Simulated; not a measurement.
# SrCoBi2, r2SCAN: a self-consistent calculation at fixed positions

Program: an electronic-structure code (development build), plane waves with its own PAW datasets. The cell is a known structure type with other elements put in, at an estimated volume. It was generated, and needn't be a real material.

## Input

Lengths are in Å, energies in eV and positions fractional. Keys for the starting density, mixing and convergence are left out.

```yaml
crystal:
  lattice:
    - [4.934576, 0.0, 0.0]
    - [0.0, 4.934576, 0.0]
    - [0.0, 0.0, 4.29627]
  atoms:
    - { symbol: Sr, position: [0.5, 0.5, 0.5] }
    - { symbol: Co, position: [0.0, 0.0, 0.0] }
    - { symbol: Bi, position: [0.5, 0.0, 0.0] }
    - { symbol: Bi, position: [0.0, 0.5, 0.0] }
kpoints:
  mp_grid: { grid: [4, 4, 4], shift: [0.5, 0.5, 0.5] }
magnetization:
  spin_polarized: false
scf:
  occupations: { method: gaussian, width: 0.1421 }
  lower_state_search: "off"
hamiltonian:
  pseudopotentials: { kind: paw }
  xc: r2scan
basis:
  ecutwfc: 500
```

## Result

- Free energy: -33507.7961 eV per cell, -8376.9490 eV per atom (its zero depends on the PAW datasets)
- Energy extrapolated to zero smearing: -33507.7664 eV per cell
- Valence electrons: 57
- k-points at the start of the run: 6
- Spin: not polarised

Electrons near each atom are the smooth valence density's integral over a sphere (radii in Å: Sr 1.40, Co 1.39, Bi 1.40). The spheres may overlap, only waves up to 11 Å⁻¹ are summed, and the values aren't ionic charges.

| Atom | Electrons |
|---|---|
| Sr 1 | 8.13 |
| Co 2 | 16.88 |
| Bi 3 | 13.12 |
| Bi 4 | 13.12 |

Long-wave Fourier components of the smooth valence density, as its integral over the cell times exp(-iG·r), in electrons:

| h k l | d, Å | Re | Im |
|---|---|---|---|
| 0 1 0 | 4.935 | 8.06 | 0.00 |
| 1 0 0 | 4.935 | 8.06 | 0.00 |
| 0 0 1 | 4.296 | 29.4 | 0.00 |
| 1 1 0 | 3.489 | 0.65 | 0.00 |
| 1 -1 0 | 3.489 | 0.65 | 0.00 |
| 0 1 1 | 3.240 | 18.1 | 0.00 |
| 0 1 -1 | 3.240 | 18.1 | 0.00 |
| 1 0 1 | 3.240 | 18.1 | 0.00 |
| 1 0 -1 | 3.240 | 18.1 | 0.00 |
| 1 1 1 | 2.708 | -6.08 | 0.00 |
| 1 1 -1 | 2.708 | -6.08 | 0.00 |
| 1 -1 1 | 2.708 | -6.08 | 0.00 |
| 1 -1 -1 | 2.708 | -6.08 | 0.00 |
| 0 2 0 | 2.467 | 27.2 | 0.00 |

This state isn't known to be the ground state.
